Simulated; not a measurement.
# Cu4CdDy, r2SCAN +U: a self-consistent calculation at fixed positions

Program: an electronic-structure code (development build), plane waves with its own PAW datasets. The cell is a known structure type with other elements put in, at an estimated volume. It was generated, and needn't be a real material.

## Input

Lengths are in Å, energies in eV and positions fractional. Keys for the starting density, mixing and convergence are left out.

```yaml
crystal:
  lattice:
    - [0.0, 3.61813472, 3.61813472]
    - [3.61813472, 0.0, 3.61813472]
    - [3.61813472, 3.61813472, 0.0]
  atoms:
    - { symbol: Cu, position: [0.37413, 0.37413, 0.37413] }
    - { symbol: Cu, position: [0.87761, 0.37413, 0.37413] }
    - { symbol: Cu, position: [0.37413, 0.37413, 0.87761] }
    - { symbol: Cu, position: [0.37413, 0.87761, 0.37413] }
    - { symbol: Cd, position: [0.0, 0.0, 0.0] }
    - { symbol: Dy, position: [0.75, 0.75, 0.75] }
kpoints:
  mp_grid: { grid: [4, 4, 4], shift: [0.0, 0.0, 0.0] }
magnetization:
  spin_polarized: false
scf:
  occupations: { method: fermi_dirac }
hamiltonian:
  pseudopotentials: { kind: paw }
  xc: r2scan
  hubbard:
    projectors: all-electron-ortho-atomic
    sites:
      - { species: Cu, l: d, u: 4.89, j: 0.43 }
      - { species: Dy, l: f, u: 5.71, j: 0.64 }
basis:
  ecutwfc: 500
```

## Result

- Free energy: -45404.5535 eV per cell, -7567.4256 eV per atom (its zero depends on the PAW datasets)
- Energy extrapolated to zero smearing: -45404.4450 eV per cell
- Valence electrons: 116
- k-points at the start of the run: 36 (the crystal's symmetry wasn't imposed)
- Spin: not polarised

Electrons near each atom are the smooth valence density's integral over a sphere (radii in Å: Cu 1.40, Cd 1.40, Dy 1.40). The spheres may overlap, only waves up to 11 Å⁻¹ are summed, and the values aren't ionic charges.

| Atom | Electrons |
|---|---|
| Cu 1 | 18.72 |
| Cu 2 | 18.72 |
| Cu 3 | 18.72 |
| Cu 4 | 18.72 |
| Cd 5 | 18.88 |
| Dy 6 | 17.93 |

Eigenvalues of the Hubbard occupation matrices (for one spin):

- Cu 1 3d: 0.98 0.98 0.99 0.99 0.99
- Cu 2 3d: 0.98 0.98 0.99 0.99 0.99
- Cu 3 3d: 0.98 0.98 0.99 0.99 0.99
- Cu 4 3d: 0.98 0.98 0.99 0.99 0.99
- Dy 6 4f: 0.00 0.00 0.76 1.00 1.00 1.00 1.00

Long-wave Fourier components of the smooth valence density, as its integral over the cell times exp(-iG·r), in electrons:

| h k l | d, Å | Re | Im |
|---|---|---|---|
| 0 0 1 | 4.178 | -6.84 | -8.38 |
| 0 1 0 | 4.178 | -6.84 | -8.38 |
| 1 0 0 | 4.178 | -6.84 | -8.38 |
| 1 1 1 | 4.178 | -6.84 | 8.38 |
| 0 1 1 | 3.618 | 0.21 | 0.00 |
| 1 0 1 | 3.618 | 0.17 | 0.00 |
| 1 1 0 | 3.618 | 0.17 | 0.00 |
| 0 1 -1 | 2.558 | 23.1 | 0.00 |
| 1 0 -1 | 2.558 | 23.0 | 0.00 |
| 1 1 2 | 2.558 | 23.0 | 0.00 |
| 1 2 1 | 2.558 | 23.0 | 0.00 |
| 1 -1 0 | 2.558 | 23.0 | 0.00 |
| 2 1 1 | 2.558 | 23.1 | 0.00 |
| 0 1 2 | 2.182 | 27.5 | -26.7 |

This state isn't known to be the ground state.
